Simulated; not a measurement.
# Sm2Te2, r2SCAN +U: a self-consistent calculation at fixed positions

Program: an electronic-structure code (development build), plane waves with its own PAW datasets. The cell matches entry 9008722 of the Crystallography Open Database, at 0.982 times its volume per atom.

## Input

Lengths are in Å, energies in eV and positions fractional. Keys for the starting density, mixing and convergence are left out.

```yaml
crystal:
  lattice:
    - [3.27656497, 3.27656497, 6.55312994]
    - [-3.27656497, 3.27656497, 0.0]
    - [3.27656497, 3.27656497, 0.0]
  atoms:
    - { symbol: Sm, position: [0.0, 0.0, 0.0] }
    - { symbol: Sm, position: [0.5, 0.5, 0.0] }
    - { symbol: Te, position: [0.0, 0.5, 0.5] }
    - { symbol: Te, position: [0.5, 0.0, 0.5] }
kpoints:
  mp_grid: { grid: [3, 4, 5], shift: [0.5, 0.0, 0.0] }
magnetization:
  spin_polarized: true
scf:
  occupations: { method: fermi_dirac }
hamiltonian:
  pseudopotentials: { kind: paw }
  xc: r2scan
  hubbard:
    projectors: all-electron-ortho-atomic
    sites: [{ species: Sm, l: f, u_eff: 2.24 }]
basis:
  ecutwfc: 500
```

## Result

- Free energy: -30513.5739 eV per cell, -7628.3935 eV per atom (its zero depends on the PAW datasets)
- Energy extrapolated to zero smearing: -30513.5494 eV per cell
- Valence electrons: 64
- k-points at the start of the run: 24
- Spin: collinear
- Total spin moment of the cell: about 12.0 μB

Electrons near each atom are the smooth valence density's integral over a sphere (radii in Å: Sm 1.40, Te 1.40). The spheres may overlap, only waves up to 11 Å⁻¹ are summed, and the values aren't ionic charges. The spin moments are the program's own, from other spheres that don't overlap.

| Atom | Electrons | Spin moment, μB |
|---|---|---|
| Sm 1 | 13.76 | 5.89 |
| Sm 2 | 13.76 | 5.89 |
| Te 3 | 14.27 | -0.07 |
| Te 4 | 14.27 | -0.07 |

Long-wave Fourier components of the smooth valence density, as its integral over the cell times exp(-iG·r), in electrons:

| h k l | d, Å | Re | Im |
|---|---|---|---|
| 0 0 1 | 3.784 | -1.41 | 0.00 |
| 1 1 0 | 3.784 | -1.41 | 0.00 |
| 1 -1 0 | 3.784 | -1.41 | 0.00 |
| 2 0 1 | 3.784 | -1.41 | 0.00 |
| 1 -1 1 | 3.277 | 39.4 | 0.00 |
| 1 1 1 | 3.277 | 39.4 | 0.00 |
| 2 0 0 | 3.277 | 39.4 | 0.00 |
| 2 0 2 | 2.317 | 27.6 | 0.00 |
| 3 1 1 | 2.317 | 27.6 | 0.00 |
| 3 -1 1 | 2.317 | 27.6 | 0.00 |
| 0 2 0 | 2.317 | 27.6 | 0.00 |
| 1 1 -1 | 2.317 | 27.6 | 0.00 |
| 1 -1 -1 | 2.317 | 27.6 | 0.00 |
| 0 2 -1 | 1.976 | -1.19 | 0.00 |

This state isn't known to be the ground state. An open f shell has many self-consistent states, and a run often ends in a higher one.
